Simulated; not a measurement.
# Bi4S4Br4, a composed functional: a self-consistent calculation at fixed positions

Program: an electronic-structure code (development build), plane waves with its own PAW datasets. The cell is a crystal's, with a point defect. It was generated, and needn't be a real material.

## Input

Lengths are in Å, energies in eV and positions fractional. Keys for the starting density, mixing and convergence are left out.

```yaml
crystal:
  lattice:
    - [8.21307, 0.009685, -0.029308]
    - [0.01162, 9.855725, -0.009048]
    - [-0.014342, -0.003691, 4.043435]
  atoms:
    - { symbol: Bi, position: [0.127624, 0.150487, 0.242732] }
    - { symbol: Bi, position: [0.864962, 0.884944, 0.746073] }
    - { symbol: Bi, position: [0.644089, 0.342351, 0.212266] }
    - { symbol: S, position: [0.365096, 0.642485, 0.757583] }
    - { symbol: Br, position: [0.470662, 0.798322, 0.167407] }
    - { symbol: Br, position: [0.508817, 0.18318, 0.758055] }
    - { symbol: Br, position: [0.987043, 0.672015, 0.272952] }
    - { symbol: Br, position: [0.046441, 0.313116, 0.7456] }
    - { symbol: Bi, position: [0.822702, 0.042871, 0.331362] }
    - { symbol: S, position: [0.17319, 0.951075, 0.786341] }
    - { symbol: S, position: [0.31024, 0.425497, 0.2604] }
    - { symbol: S, position: [0.665809, 0.553115, 0.796082] }
kpoints:
  mp_grid: { grid: [3, 2, 5], shift: [0.5, 0.5, 0.5] }
magnetization:
  spin_polarized: false
scf:
  occupations: { method: fermi_dirac }
  lower_state_search: "off"
hamiltonian:
  pseudopotentials: { kind: paw }
  xc: { exchange: slater, correlation: vwn5 }
basis:
  ecutwfc: 420
```

## Result

- Free energy: -62598.5750 eV per cell, -5216.5479 eV per atom (its zero depends on the PAW datasets)
- Energy extrapolated to zero smearing: -62598.4941 eV per cell
- Valence electrons: 112
- k-points at the start of the run: 15
- Spin: not polarised

Electrons near each atom are the smooth valence density's integral over a sphere (radii in Å: Bi 1.40, S 1.32, Br 1.40). The spheres may overlap, only waves up to 11 Å⁻¹ are summed, and the values aren't ionic charges.

| Atom | Electrons |
|---|---|
| Bi 1 | 12.87 |
| Bi 2 | 13.14 |
| Bi 3 | 12.69 |
| S 4 | 4.81 |
| Br 5 | 5.95 |
| Br 6 | 6.09 |
| Br 7 | 5.96 |
| Br 8 | 6.13 |
| Bi 9 | 13.36 |
| S 10 | 5.18 |
| S 11 | 4.94 |
| S 12 | 4.99 |

Long-wave Fourier components of the smooth valence density, as its integral over the cell times exp(-iG·r), in electrons:

| h k l | d, Å | Re | Im |
|---|---|---|---|
| 0 1 0 | 9.856 | 15.0 | -12.0 |
| 1 0 0 | 8.213 | 10.1 | 11.9 |
| 1 1 0 | 6.317 | 18.2 | 7.27 |
| 1 -1 0 | 6.302 | 22.6 | 4.14 |
| 0 2 0 | 4.928 | -1.82 | 2.60 |
| 1 2 0 | 4.230 | -5.39 | 2.92 |
| 1 -2 0 | 4.221 | 17.0 | 12.3 |
| 2 0 0 | 4.106 | -1.45 | -2.64 |
| 0 0 1 | 4.043 | 1.05 | -11.0 |
| 2 1 0 | 3.794 | -27.7 | 13.7 |
| 2 -1 0 | 3.787 | 20.1 | 7.86 |
| 0 1 -1 | 3.743 | 11.6 | 0.35 |
| 0 1 1 | 3.738 | -21.1 | 1.54 |
| 1 0 -1 | 3.638 | -6.96 | -2.99 |

This state isn't known to be the ground state.
